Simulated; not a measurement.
# TlBiS2, r2SCAN: a self-consistent calculation at fixed positions

Program: an electronic-structure code (development build), plane waves with its own PAW datasets. The cell is a known structure type with other elements put in, at an estimated volume, with no exact symmetry. It was generated, and needn't be a real material.

## Input

Lengths are in Å, energies in eV and positions fractional. Keys for the starting density, mixing and convergence are left out.

```yaml
crystal:
  lattice:
    - [2.06111134, 3.4915749, -0.00883037]
    - [-2.28010687, 3.61801251, -0.00305108]
    - [0.06273246, -2.38204852, 7.05431766]
  atoms:
    - { symbol: Tl, position: [0.489328, 0.503635, 0.498023] }
    - { symbol: Bi, position: [0.007445, 0.00808, 0.996915] }
    - { symbol: S, position: [0.274209, 0.251211, 0.772938] }
    - { symbol: S, position: [0.72882, 0.73811, 0.212072] }
kpoints:
  mp_grid: { grid: [5, 5, 3], shift: [0.5, 0.0, 0.0] }
magnetization:
  spin_polarized: false
scf:
  occupations: { method: fermi_dirac, width: 0.0885 }
  lower_state_search: "off"
hamiltonian:
  pseudopotentials: { kind: paw }
  xc: r2scan
basis:
  ecutwfc: 500
```

## Result

- Free energy: -25683.0929 eV per cell, -6420.7732 eV per atom (its zero depends on the PAW datasets)
- Energy extrapolated to zero smearing: -25683.0925 eV per cell
- Valence electrons: 40
- k-points at the start of the run: 38
- Spin: not polarised

Electrons near each atom are the smooth valence density's integral over a sphere (radii in Å: Tl 1.40, Bi 1.40, S 1.32). The spheres may overlap, only waves up to 11 Å⁻¹ are summed, and the values aren't ionic charges.

| Atom | Electrons |
|---|---|
| Tl 1 | 11.18 |
| Bi 2 | 12.57 |
| S 3 | 5.24 |
| S 4 | 5.24 |

Long-wave Fourier components of the smooth valence density, as the integral over the cell of the density times exp(-iG·r), in electrons:

| h k l | d, Å | Re | Im |
|---|---|---|---|
| 0 0 1 | 7.050 | 3.60 | 0.21 |
| 0 1 0 | 3.743 | 0.77 | -0.29 |
| 0 1 -1 | 3.578 | 10.5 | -0.84 |
| 1 0 0 | 3.551 | 0.06 | -0.95 |
| 0 0 2 | 3.525 | 11.0 | -0.02 |
| 1 1 -1 | 3.503 | 0.89 | -1.29 |
| 1 0 -1 | 3.417 | 10.2 | 0.21 |
| 1 1 0 | 3.362 | 10.2 | -0.65 |
| 0 1 1 | 3.088 | 20.6 | 0.13 |
| 1 0 1 | 2.973 | 19.5 | 0.53 |
| 1 1 -2 | 2.952 | 19.5 | -1.26 |
| 0 1 -2 | 2.827 | -0.77 | -0.25 |
| 1 0 -2 | 2.750 | -0.26 | -0.75 |
| 1 1 1 | 2.715 | -0.78 | -1.02 |

This state isn't known to be the ground state.
